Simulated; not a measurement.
# Co8Tm2B2, a composed functional: a self-consistent calculation at fixed positions

Program: an electronic-structure code (development build), plane waves with its own PAW datasets. The cell is a known structure type with other elements put in, then strained and with its atoms displaced. It was generated, and needn't be a real material.

## Input

Lengths are in Å, energies in eV and positions fractional. Keys for the starting density, mixing and convergence are left out.

```yaml
crystal:
  lattice:
    - [5.186177, -0.056247, -0.015471]
    - [-2.641799, 4.475244, -0.118924]
    - [-0.021575, -0.203959, 6.788339]
  atoms:
    - { symbol: Co, position: [0.348778, 0.660938, 0.005851] }
    - { symbol: Co, position: [0.678138, 0.313485, 0.998237] }
    - { symbol: Tm, position: [0.000458, 0.995204, 0.009155] }
    - { symbol: Co, position: [0.487765, 0.987514, 0.271347] }
    - { symbol: Co, position: [0.480648, 0.490882, 0.29448] }
    - { symbol: Co, position: [0.97635, 0.488824, 0.28578] }
    - { symbol: Co, position: [0.003589, 0.506647, 0.711905] }
    - { symbol: Co, position: [0.510553, 0.51824, 0.705335] }
    - { symbol: Co, position: [0.505969, 0.992801, 0.715588] }
    - { symbol: B, position: [0.354456, 0.679225, 0.479821] }
    - { symbol: B, position: [0.654654, 0.33697, 0.499052] }
    - { symbol: Tm, position: [0.039296, 0.028453, 0.515645] }
kpoints:
  mp_grid: { grid: [4, 4, 3], shift: [0.5, 0.0, 0.0] }
magnetization:
  spin_polarized: false
scf:
  occupations: { method: methfessel_paxton, width: 0.0357 }
  lower_state_search: "off"
hamiltonian:
  pseudopotentials: { kind: paw }
  xc: { exchange: rpw86, correlation: pbe }
basis:
  ecutwfc: 420
```

## Result

- Free energy: -67496.4268 eV per cell, -5624.7022 eV per atom (its zero depends on the PAW datasets)
- Energy extrapolated to zero smearing: -67496.4264 eV per cell
- Valence electrons: 188
- k-points at the start of the run: 24
- Spin: not polarised

Electrons near each atom are the smooth valence density's integral over a sphere (radii in Å: Co 1.39, Tm 1.40, B 1.15). The spheres may overlap, only waves up to 11 Å⁻¹ are summed, and the values aren't ionic charges.

| Atom | Electrons |
|---|---|
| Co 1 | 16.76 |
| Co 2 | 16.73 |
| Tm 3 | 20.88 |
| Co 4 | 17.10 |
| Co 5 | 17.17 |
| Co 6 | 17.02 |
| Co 7 | 16.92 |
| Co 8 | 17.02 |
| Co 9 | 16.99 |
| B 10 | 3.14 |
| B 11 | 3.03 |
| Tm 12 | 20.95 |

Long-wave Fourier components of the smooth valence density, as the integral over the cell of the density times exp(-iG·r), in electrons:

| h k l | d, Å | Re | Im |
|---|---|---|---|
| 0 0 1 | 6.780 | 5.07 | -0.18 |
| 1 -1 0 | 4.521 | -8.76 | 2.06 |
| 0 1 0 | 4.441 | -7.37 | -1.54 |
| 1 0 0 | 4.435 | -9.64 | -2.88 |
| 0 1 -1 | 3.819 | 0.77 | 1.20 |
| 1 -1 1 | 3.803 | -10.1 | 3.89 |
| 1 0 -1 | 3.773 | -3.18 | 4.01 |
| 1 -1 -1 | 3.721 | -8.44 | 1.51 |
| 1 0 1 | 3.653 | -7.32 | 6.42 |
| 0 1 1 | 3.619 | -3.71 | 3.01 |
| 0 0 2 | 3.390 | -8.33 | -7.91 |
| 0 1 -2 | 2.774 | 34.6 | 1.21 |
| 1 -1 2 | 2.744 | 40.6 | -2.98 |
| 1 0 -2 | 2.740 | 37.4 | 0.01 |

This state isn't known to be the ground state. Spin polarisation was switched off, and a magnetic state may lie much lower.
